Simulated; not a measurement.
# I2S2Cl2, LDA: a self-consistent calculation at fixed positions

Program: an electronic-structure code (development build), plane waves with its own PAW datasets. The cell is a known structure type with other elements put in, at an estimated volume. It was generated, and needn't be a real material.

## Input

Lengths are in Å, energies in eV and positions fractional. Keys for the starting density, mixing and convergence are left out.

```yaml
crystal:
  lattice:
    - [4.3476, 0.0, 0.0]
    - [0.0, 3.76792, 0.0]
    - [0.0, 0.0, 8.641724]
  atoms:
    - { symbol: I, position: [0.0, 0.5, 0.121] }
    - { symbol: I, position: [0.5, 0.0, 0.879] }
    - { symbol: S, position: [0.0, 0.0, 0.97] }
    - { symbol: S, position: [0.5, 0.5, 0.03] }
    - { symbol: Cl, position: [0.0, 0.0, 0.345] }
    - { symbol: Cl, position: [0.5, 0.5, 0.655] }
kpoints:
  mp_grid: { grid: [4, 5, 2], shift: [0.5, 0.0, 0.0] }
magnetization:
  spin_polarized: false
scf:
  occupations: { method: fermi_dirac }
  lower_state_search: "off"
hamiltonian:
  pseudopotentials: { kind: paw }
  xc: lda
basis:
  ecutwfc: 420
```

## Result

- Free energy: -18528.8908 eV per cell, -3088.1485 eV per atom (its zero depends on the PAW datasets)
- Energy extrapolated to zero smearing: -18528.8371 eV per cell
- Valence electrons: 60
- k-points at the start of the run: 12
- Spin: not polarised

Electrons near each atom are the smooth valence density's integral over a sphere (radii in Å: I 1.40, S 1.32, Cl 1.28). The spheres may overlap, only waves up to 11 Å⁻¹ are summed, and the values aren't ionic charges.

| Atom | Electrons |
|---|---|
| I 1 | 15.59 |
| I 2 | 15.59 |
| S 3 | 6.14 |
| S 4 | 6.14 |
| Cl 5 | 6.15 |
| Cl 6 | 6.15 |

Long-wave Fourier components of the smooth valence density, as its integral over the cell times exp(-iG·r), in electrons:

| h k l | d, Å | Re | Im |
|---|---|---|---|
| 0 0 1 | 8.642 | 25.9 | 0.00 |
| 0 0 2 | 4.321 | 5.10 | 0.00 |
| 1 0 1 | 3.884 | 0.00 | -22.8 |
| 1 0 -1 | 3.884 | 0.00 | 22.8 |
| 0 1 1 | 3.454 | 0.00 | 9.51 |
| 0 1 -1 | 3.454 | 0.00 | -9.51 |
| 1 0 2 | 3.065 | 0.00 | -11.7 |
| 1 0 -2 | 3.065 | 0.00 | 11.7 |
| 0 0 3 | 2.881 | -1.91 | 0.00 |
| 1 1 0 | 2.847 | -7.94 | 0.00 |
| 1 -1 0 | 2.847 | -7.94 | 0.00 |
| 0 1 2 | 2.840 | 0.00 | 26.8 |
| 0 1 -2 | 2.840 | 0.00 | -26.8 |
| 1 1 1 | 2.704 | -12.2 | 0.00 |

This state isn't known to be the ground state.
